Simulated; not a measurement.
# Cl6Ba2Co2, LDA +U: a self-consistent calculation at fixed positions

Program: an electronic-structure code (development build), plane waves with its own PAW datasets. The cell is a known structure type with other elements put in, at an estimated volume. It was generated, and needn't be a real material.

## Input

Lengths are in Å, energies in eV and positions fractional. Keys for the starting density, mixing and convergence are left out.

```yaml
crystal:
  lattice:
    - [3.342387, 5.789182, 0.0]
    - [-3.342387, 5.789182, 0.0]
    - [0.0, 0.0, 5.763973]
  atoms:
    - { symbol: Cl, position: [0.83333, 0.83333, 0.25] }
    - { symbol: Cl, position: [0.16667, 0.66666, 0.75] }
    - { symbol: Cl, position: [0.33334, 0.83333, 0.25] }
    - { symbol: Cl, position: [0.16667, 0.16667, 0.75] }
    - { symbol: Cl, position: [0.83333, 0.33334, 0.25] }
    - { symbol: Cl, position: [0.66666, 0.16667, 0.75] }
    - { symbol: Ba, position: [0.3333, 0.3334, 0.25] }
    - { symbol: Ba, position: [0.6666, 0.6667, 0.75] }
    - { symbol: Co, position: [0.0, 0.0, 0.0], spin: 3.0 }
    - { symbol: Co, position: [0.0, 0.0, 0.5], spin: -3.0 }
kpoints:
  mp_grid: { grid: [3, 3, 3], shift: [0.0, 0.0, 0.5] }
magnetization:
  spin_polarized: true
  magnetic_field: 6.29
scf:
  occupations: { method: gaussian, width: 0.1023 }
hamiltonian:
  pseudopotentials: { kind: paw }
  xc: lda
  hubbard:
    projectors: all-electron-ortho-atomic
    sites: [{ species: Co, l: d, u_eff: 2.89 }]
basis:
  ecutwfc: 420
```

## Result

- Free energy: -27962.0874 eV per cell, -2796.2087 eV per atom (its zero depends on the PAW datasets)
- Energy extrapolated to zero smearing: -27962.0874 eV per cell
- Valence electrons: 96
- k-points at the start of the run: 10
- Spin: collinear
- Total spin moment of the cell: about 0.0 μB

Electrons near each atom are the smooth valence density's integral over a sphere (radii in Å: Cl 1.28, Ba 1.40, Co 1.39). The spheres may overlap, only waves up to 11 Å⁻¹ are summed, and the values aren't ionic charges. The spin moments are the program's own, from other spheres that don't overlap.

| Atom | Electrons | Spin moment, μB |
|---|---|---|
| Cl 1 | 6.27 | 0.00 |
| Cl 2 | 6.27 | 0.00 |
| Cl 3 | 6.27 | 0.00 |
| Cl 4 | 6.27 | 0.00 |
| Cl 5 | 6.27 | 0.00 |
| Cl 6 | 6.27 | 0.00 |
| Ba 7 | 7.26 | 0.00 |
| Ba 8 | 7.26 | 0.00 |
| Co 9 | 16.60 | 1.80 |
| Co 10 | 16.60 | -1.80 |

Long-wave Fourier components of the smooth valence density, as its integral over the cell times exp(-iG·r), in electrons:

| h k l | d, Å | Re | Im |
|---|---|---|---|
| 1 0 0 | 5.789 | 29.9 | 0.00 |
| 0 1 0 | 5.789 | 29.9 | 0.00 |
| 1 1 0 | 5.789 | 29.9 | 0.00 |
| 0 1 1 | 4.085 | -0.60 | 0.00 |
| 0 1 -1 | 4.085 | 0.60 | 0.00 |
| 1 0 1 | 4.085 | -0.60 | 0.00 |
| 1 0 -1 | 4.085 | 0.60 | 0.00 |
| 1 1 1 | 4.085 | 0.60 | 0.00 |
| 1 1 -1 | 4.085 | -0.60 | 0.00 |
| 1 -1 0 | 3.342 | 26.5 | 0.01 |
| 2 1 0 | 3.342 | 26.5 | 0.00 |
| 1 2 0 | 3.342 | 26.5 | 0.00 |
| 2 0 0 | 2.895 | 11.6 | 0.00 |
| 0 2 0 | 2.895 | 11.6 | 0.00 |

This state isn't known to be the ground state.
